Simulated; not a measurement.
# Li2PbCd, PBE with spin-orbit coupling: a self-consistent calculation at fixed positions

Program: an electronic-structure code (development build), plane waves with its own PAW datasets. The cell matches entry 1524769 of the Crystallography Open Database, at 1.017 times its volume per atom.

## Input

Lengths are in Å, energies in eV and positions fractional. Keys for the starting density, mixing and convergence are left out.

```yaml
crystal:
  lattice:
    - [0.0, 3.43780045, 3.43780045]
    - [3.43780045, 0.0, 3.43780045]
    - [3.43780045, 3.43780045, 0.0]
  atoms:
    - { symbol: Li, position: [0.25, 0.25, 0.25] }
    - { symbol: Pb, position: [0.0, 0.0, 0.0] }
    - { symbol: Cd, position: [0.75, 0.75, 0.75] }
    - { symbol: Li, position: [0.5, 0.5, 0.5] }
kpoints:
  mp_grid: { grid: [5, 5, 5], shift: [0.0, 0.0, 0.0] }
magnetization:
  noncollinear: true
  spin_orbit: true
scf:
  occupations: { method: cold, width: 0.1063 }
hamiltonian:
  pseudopotentials: { kind: paw_fr }
  xc: pbe
basis:
  ecutwfc: 420
```

## Result

- Free energy: -20612.5250 eV per cell, -5153.1313 eV per atom (its zero depends on the PAW datasets)
- Energy extrapolated to zero smearing: -20612.5261 eV per cell
- Valence electrons: 40
- k-points at the start of the run: 10
- Spin: spinor wavefunctions, with every site's spin moment under 0.01 μB

Electrons near each atom are the smooth valence density's integral over a sphere (radii in Å: Li 1.40, Pb 1.40, Cd 1.40). The spheres may overlap, only waves up to 11 Å⁻¹ are summed, and the values aren't ionic charges.

| Atom | Electrons |
|---|---|
| Li 1 | 2.57 |
| Pb 2 | 12.19 |
| Cd 3 | 18.78 |
| Li 4 | 2.52 |

Long-wave Fourier components of the smooth valence density, as its integral over the cell times exp(-iG·r), in electrons:

| h k l | d, Å | Re | Im |
|---|---|---|---|
| 0 0 1 | 3.970 | 7.51 | 13.6 |
| 0 1 0 | 3.970 | 7.51 | 13.6 |
| 1 0 0 | 3.970 | 7.51 | 13.6 |
| 1 1 1 | 3.970 | 7.51 | -13.6 |
| 0 1 1 | 3.438 | -6.06 | 0.00 |
| 1 0 1 | 3.438 | -6.06 | 0.00 |
| 1 1 0 | 3.438 | -6.06 | 0.00 |
| 0 1 -1 | 2.431 | 20.3 | 0.00 |
| 1 0 -1 | 2.431 | 20.3 | 0.00 |
| 1 1 2 | 2.431 | 20.3 | 0.00 |
| 1 -1 0 | 2.431 | 20.3 | 0.00 |
| 1 2 1 | 2.431 | 20.3 | 0.00 |
| 2 1 1 | 2.431 | 20.3 | 0.00 |
| 0 1 2 | 2.073 | 2.95 | -8.09 |

This state isn't known to be the ground state.
